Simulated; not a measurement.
# O2La2I2, r2SCAN: a self-consistent calculation at fixed positions

Program: an electronic-structure code (development build), plane waves with its own PAW datasets. The cell is a known structure type with other elements put in, at an estimated volume. It was generated, and needn't be a real material.

## Input

Lengths are in Å, energies in eV and positions fractional. Keys for the starting density, mixing and convergence are left out.

```yaml
crystal:
  lattice:
    - [4.369845, 0.0, 0.0]
    - [0.0, 4.369845, 0.0]
    - [0.0, 0.0, 7.766745]
  atoms:
    - { symbol: O, position: [0.0, 0.0, 0.0] }
    - { symbol: O, position: [0.5, 0.5, 0.0] }
    - { symbol: La, position: [0.5, 0.0, 0.1622] }
    - { symbol: La, position: [0.0, 0.5, 0.8378] }
    - { symbol: I, position: [0.5, 0.0, 0.6349] }
    - { symbol: I, position: [0.0, 0.5, 0.3651] }
kpoints:
  mp_grid: { grid: [4, 4, 3], shift: [0.0, 0.0, 0.0] }
magnetization:
  spin_polarized: false
scf:
  occupations: { method: fermi_dirac, width: 0.0692 }
  lower_state_search: "off"
hamiltonian:
  pseudopotentials: { kind: paw }
  xc: r2scan
basis:
  ecutwfc: 500
```

## Result

- Free energy: -28735.0181 eV per cell, -4789.1697 eV per atom (its zero depends on the PAW datasets)
- Energy extrapolated to zero smearing: -28735.0181 eV per cell
- Valence electrons: 68
- k-points at the start of the run: 12
- Spin: not polarised

Electrons near each atom are the smooth valence density's integral over a sphere (radii in Å: O 0.95, La 1.40, I 1.40). The spheres may overlap, only waves up to 11 Å⁻¹ are summed, and the values aren't ionic charges.

| Atom | Electrons |
|---|---|
| O 1 | 5.65 |
| O 2 | 5.65 |
| La 3 | 8.08 |
| La 4 | 8.08 |
| I 5 | 15.18 |
| I 6 | 15.18 |

Long-wave Fourier components of the smooth valence density, as its integral over the cell times exp(-iG·r), in electrons:

| h k l | d, Å | Re | Im |
|---|---|---|---|
| 0 0 1 | 7.767 | 0.69 | 0.00 |
| 0 0 2 | 3.883 | 2.34 | 0.00 |
| 0 1 1 | 3.808 | 0.00 | 8.74 |
| 0 1 -1 | 3.808 | 0.00 | -8.74 |
| 1 0 1 | 3.808 | 0.00 | -8.74 |
| 1 0 -1 | 3.808 | 0.00 | 8.74 |
| 1 1 0 | 3.090 | -19.8 | 0.00 |
| 1 -1 0 | 3.090 | -19.8 | 0.00 |
| 0 1 2 | 2.903 | 0.00 | -26.3 |
| 0 1 -2 | 2.903 | 0.00 | 26.3 |
| 1 0 2 | 2.903 | 0.00 | 26.3 |
| 1 0 -2 | 2.903 | 0.00 | -26.3 |
| 1 1 1 | 2.871 | 17.9 | 0.00 |
| 1 1 -1 | 2.871 | 17.9 | 0.00 |

This state isn't known to be the ground state.
